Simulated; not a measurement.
# W2P6, r2SCAN: a self-consistent calculation at fixed positions

Program: an electronic-structure code (development build), plane waves with its own PAW datasets. The cell is a known structure type with other elements put in, then strained and with its atoms displaced. It was generated, and needn't be a real material.

## Input

Lengths are in Å, energies in eV and positions fractional. Keys for the starting density, mixing and convergence are left out.

```yaml
crystal:
  lattice:
    - [2.957326, 5.090165, -0.039271]
    - [2.932632, -5.075861, 0.01135]
    - [1.971164, 0.030177, -5.135315]
  atoms:
    - { symbol: W, position: [0.138924, 0.792185, 0.003166] }
    - { symbol: W, position: [0.838699, 0.190425, 0.016717] }
    - { symbol: P, position: [0.259291, 0.248231, 0.725687] }
    - { symbol: P, position: [0.777177, 0.788961, 0.219609] }
    - { symbol: P, position: [0.431567, 0.073027, 0.258529] }
    - { symbol: P, position: [0.930836, 0.573747, 0.741964] }
    - { symbol: P, position: [0.570725, 0.933449, 0.714511] }
    - { symbol: P, position: [0.106151, 0.447117, 0.237279] }
kpoints:
  mp_grid: { grid: [4, 4, 4], shift: [0.5, 0.5, 0.5] }
magnetization:
  spin_polarized: false
scf:
  occupations: { method: fermi_dirac }
  lower_state_search: "off"
hamiltonian:
  pseudopotentials: { kind: paw }
  xc: r2scan
basis:
  ecutwfc: 500
```

## Result

- Free energy: -25342.4775 eV per cell, -3167.8097 eV per atom (its zero depends on the PAW datasets)
- Energy extrapolated to zero smearing: -25342.3891 eV per cell
- Valence electrons: 58
- k-points at the start of the run: 32
- Spin: not polarised

Electrons near each atom are the smooth valence density's integral over a sphere (radii in Å: W 1.40, P 1.39). The spheres may overlap, only waves up to 11 Å⁻¹ are summed, and the values aren't ionic charges.

| Atom | Electrons |
|---|---|
| W 1 | 13.27 |
| W 2 | 13.16 |
| P 3 | 4.25 |
| P 4 | 4.82 |
| P 5 | 4.60 |
| P 6 | 4.84 |
| P 7 | 4.31 |
| P 8 | 5.01 |

Long-wave Fourier components of the smooth valence density, as its integral over the cell times exp(-iG·r), in electrons:

| h k l | d, Å | Re | Im |
|---|---|---|---|
| 0 0 1 | 5.126 | 21.3 | -1.47 |
| 1 -1 0 | 5.083 | -14.4 | -0.06 |
| 1 0 0 | 4.832 | 12.6 | 0.27 |
| 0 1 0 | 4.828 | 7.39 | 0.59 |
| 1 0 1 | 4.274 | 13.6 | 0.46 |
| 0 1 1 | 4.242 | 5.66 | 0.08 |
| 1 -1 1 | 3.627 | -8.70 | 0.27 |
| 1 -1 -1 | 3.591 | -11.1 | -0.66 |
| 0 1 -1 | 3.066 | 4.29 | 1.44 |
| 1 0 -1 | 3.056 | 8.66 | 1.61 |
| 1 1 1 | 2.896 | 14.7 | 0.98 |
| 2 -1 0 | 2.885 | -13.4 | -1.11 |
| 1 -2 0 | 2.882 | -12.7 | 0.58 |
| 2 -1 1 | 2.760 | -5.10 | -0.21 |

This state isn't known to be the ground state.
